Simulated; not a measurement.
# Cu2F6, PBE +U: a self-consistent calculation at fixed positions

Program: an electronic-structure code (development build), plane waves with its own PAW datasets. The cell is a known structure type with other elements put in, at an estimated volume. It was generated, and needn't be a real material.

## Input

Lengths are in Å, energies in eV and positions fractional. Keys for the starting density, mixing and convergence are left out.

```yaml
crystal:
  lattice:
    - [3.83731978, 3.83731978, 0.0]
    - [3.83731978, -3.83731978, 0.0]
    - [0.0, 0.0, 3.83731978]
  symmetry: { detect: false, time_reversal: true }
  atoms:
    - { symbol: Cu, position: [0.0, 0.0, 0.0], spin: 1.0 }
    - { symbol: Cu, position: [0.5, 0.5, 0.0], spin: 1.0 }
    - { symbol: F, position: [0.25, 0.25, 0.0] }
    - { symbol: F, position: [0.75, 0.75, 0.0] }
    - { symbol: F, position: [0.25, 0.75, 0.0] }
    - { symbol: F, position: [0.75, 0.25, 0.0] }
    - { symbol: F, position: [0.0, 0.0, 0.5] }
    - { symbol: F, position: [0.5, 0.5, 0.5] }
kpoints:
  mp_grid: { grid: [4, 4, 5], shift: [0.5, 0.5, 0.0] }
magnetization:
  spin_polarized: true
scf:
  occupations: { method: fermi_dirac }
  lower_state_search: standard
hamiltonian:
  pseudopotentials: { kind: paw }
  xc: pbe
  hubbard:
    projectors: all-electron-ortho-atomic
    sites:
      - { species: Cu, l: d, u_eff: 4.75 }
      - { species: F, l: p, u_eff: 0.0 }
    v: [{ species: [Cu, F], l: [d, p], v: 0.57, r_cut: 2.302 }]
basis:
  ecutwfc: 420
```

## Result

- Free energy: -18091.6415 eV per cell, -2261.4552 eV per atom (its zero depends on the PAW datasets)
- Energy extrapolated to zero smearing: -18091.5747 eV per cell
- Valence electrons: 80
- k-points at the start of the run: 40
- Spin: collinear
- Total spin moment of the cell: about 0.0 μB

Electrons near each atom are the smooth valence density's integral over a sphere (radii in Å: Cu 1.40, F 0.96). The spheres may overlap, only waves up to 11 Å⁻¹ are summed, and the values aren't ionic charges. The spin moments are the program's own, from other spheres that don't overlap.

| Atom | Electrons | Spin moment, μB |
|---|---|---|
| Cu 1 | 19.24 | 0.97 |
| Cu 2 | 19.24 | -0.97 |
| F 3 | 6.66 | 0.00 |
| F 4 | 6.66 | 0.00 |
| F 5 | 6.66 | 0.00 |
| F 6 | 6.66 | 0.00 |
| F 7 | 6.66 | 0.19 |
| F 8 | 6.66 | -0.19 |

Long-wave Fourier components of the smooth valence density, as its integral over the cell times exp(-iG·r), in electrons:

| h k l | d, Å | Re | Im |
|---|---|---|---|
| 0 0 1 | 3.837 | 43.0 | 0.00 |
| 1 1 0 | 3.837 | 43.0 | 0.00 |
| 1 -1 0 | 3.837 | 43.0 | 0.00 |
| 0 2 0 | 2.713 | 16.9 | 0.00 |
| 1 1 1 | 2.713 | 16.9 | 0.00 |
| 1 1 -1 | 2.713 | 16.9 | 0.00 |
| 1 -1 1 | 2.713 | 16.9 | 0.00 |
| 1 -1 -1 | 2.713 | 16.9 | 0.00 |
| 2 0 0 | 2.713 | 16.9 | 0.00 |
| 0 2 1 | 2.216 | -1.97 | 0.00 |
| 0 2 -1 | 2.216 | -1.97 | 0.00 |
| 2 0 1 | 2.216 | -1.97 | 0.00 |
| 2 0 -1 | 2.216 | -1.97 | 0.00 |
| 0 0 2 | 1.919 | 44.5 | 0.00 |

This state isn't known to be the ground state.
